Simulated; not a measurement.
# HSnGaCa, a composed functional: a self-consistent calculation at fixed positions

Program: an electronic-structure code (development build), plane waves with its own PAW datasets. The cell is a known structure type with other elements put in, at an estimated volume, with no exact symmetry. It was generated, and needn't be a real material.

## Input

Lengths are in Å, energies in eV and positions fractional. Keys for the starting density, mixing and convergence are left out.

```yaml
crystal:
  lattice:
    - [2.11646104, 3.71447378, -0.01933372]
    - [-2.16433934, 3.74211622, -0.13225852]
    - [0.12793044, -0.09915194, 5.12989992]
  atoms:
    - { symbol: H, position: [0.665385, 0.669359, 0.974613] }
    - { symbol: Sn, position: [0.332121, 0.328533, 0.452158] }
    - { symbol: Ga, position: [0.664295, 0.654623, 0.612092] }
    - { symbol: Ca, position: [0.001523, 0.996821, 0.994146] }
kpoints:
  mp_grid: { grid: [5, 5, 4], shift: [0.0, 0.0, 0.0] }
magnetization:
  spin_polarized: false
scf:
  occupations: { method: fermi_dirac }
  lower_state_search: "off"
hamiltonian:
  pseudopotentials: { kind: paw }
  xc:
    exchange: { pbe: { weight: 1.0, kappa: 0.935, mu: 0.1412 } }
    correlation: { pbe: { weight: 1.0, beta: 0.0816 } }
basis:
  ecutwfc: 420
```

## Result

- Free energy: -11506.5883 eV per cell, -2876.6471 eV per atom (its zero depends on the PAW datasets)
- Energy extrapolated to zero smearing: -11506.5820 eV per cell
- Valence electrons: 38
- k-points at the start of the run: 51
- Spin: not polarised

Electrons near each atom are the smooth valence density's integral over a sphere (radii in Å: H 0.66, Sn 1.40, Ga 1.40, Ca 1.40). The spheres may overlap, only waves up to 11 Å⁻¹ are summed, and the values aren't ionic charges.

| Atom | Electrons |
|---|---|
| H 1 | 0.61 |
| Sn 2 | 12.42 |
| Ga 3 | 12.21 |
| Ca 4 | 8.39 |

Long-wave Fourier components of the smooth valence density, as its integral over the cell times exp(-iG·r), in electrons:

| h k l | d, Å | Re | Im |
|---|---|---|---|
| 0 0 1 | 5.122 | -10.8 | 4.34 |
| 0 1 0 | 3.727 | -4.14 | 0.64 |
| 1 1 0 | 3.726 | -3.30 | -1.60 |
| 1 0 0 | 3.691 | -3.84 | 0.89 |
| 0 1 -1 | 3.110 | 20.4 | 4.00 |
| 1 1 -1 | 3.071 | 4.89 | 0.09 |
| 1 0 1 | 3.030 | 5.40 | -0.25 |
| 1 0 -1 | 2.960 | 19.6 | 2.95 |
| 1 1 1 | 2.958 | 19.5 | -1.79 |
| 0 1 1 | 2.926 | 5.57 | -0.23 |
| 0 0 2 | 2.561 | 12.5 | -3.69 |
| 0 1 -2 | 2.177 | -7.84 | -5.47 |
| 1 2 0 | 2.159 | 17.4 | 1.71 |
| 1 1 -2 | 2.150 | 9.90 | 1.01 |

This state isn't known to be the ground state.
